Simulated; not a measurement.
# Lu2Br2O2, HSE06: a self-consistent calculation at fixed positions

Program: an electronic-structure code (development build), plane waves with its own PAW datasets. The cell is strained, with displaced atoms. It was generated, and needn't be a real material.

## Input

Lengths are in Å, energies in eV and positions fractional. Keys for the starting density, mixing and convergence are left out.

```yaml
crystal:
  lattice:
    - [3.710597, -0.000122, 0.031587]
    - [-0.000122, 3.76103, -0.028934]
    - [0.070095, -0.064206, 8.124769]
  atoms:
    - { symbol: Lu, position: [0.731391, 0.763795, 0.393444] }
    - { symbol: Lu, position: [0.264209, 0.215922, 0.648295] }
    - { symbol: Br, position: [0.194981, 0.275541, 0.153454] }
    - { symbol: Br, position: [0.709619, 0.743497, 0.840371] }
    - { symbol: O, position: [0.774732, 0.235342, 0.507235] }
    - { symbol: O, position: [0.190542, 0.744526, 0.500953] }
kpoints:
  mp_grid: { grid: [3, 3, 1], shift: [0, 0, 0] }
magnetization:
  spin_polarized: false
scf:
  occupations: { method: fermi_dirac }
hamiltonian:
  pseudopotentials: { kind: paw }
  xc: hse06
basis:
  ecutwfc: 420
```

## Result

The hybrid ran on the mesh above. Its free energy and density were then corrected to a 5×5×3 mesh, by adding the change that a PBE run showed between the two meshes.

- Free energy: -36180.3868 eV per cell, -6030.0645 eV per atom (its zero depends on the PAW datasets)
- Valence electrons: 76
- k-points at the start of the run: 5
- Spin: not polarised

Electrons near each atom are the smooth valence density's integral over a sphere (radii in Å: Lu 1.40, Br 1.40, O 0.95). The spheres may overlap, only waves up to 11 Å⁻¹ are summed, and the values aren't ionic charges.

| Atom | Electrons |
|---|---|
| Lu 1 | 23.46 |
| Lu 2 | 23.02 |
| Br 3 | 6.11 |
| Br 4 | 6.15 |
| O 5 | 5.91 |
| O 6 | 5.92 |

Long-wave Fourier components of the smooth valence density, as its integral over the cell times exp(-iG·r), in electrons:

| h k l | d, Å | Re | Im |
|---|---|---|---|
| 0 0 1 | 8.123 | -37.0 | 4.58 |
| 0 0 2 | 4.062 | 6.08 | -0.46 |
| 0 1 0 | 3.761 | 5.23 | 0.45 |
| 1 0 0 | 3.710 | -0.94 | 0.35 |
| 0 1 -1 | 3.433 | -24.3 | -6.37 |
| 1 0 1 | 3.397 | 20.4 | -5.49 |
| 0 1 1 | 3.393 | 15.7 | -1.27 |
| 1 0 -1 | 3.353 | -19.7 | -2.05 |
| 0 1 -2 | 2.781 | 36.0 | 9.98 |
| 1 0 2 | 2.763 | -33.2 | 6.59 |
| 0 1 2 | 2.738 | -36.0 | 6.46 |
| 1 0 -2 | 2.716 | 37.1 | 10.2 |
| 0 0 3 | 2.708 | 9.11 | -8.87 |
| 1 1 0 | 2.641 | -27.8 | -2.09 |

This state isn't known to be the ground state.
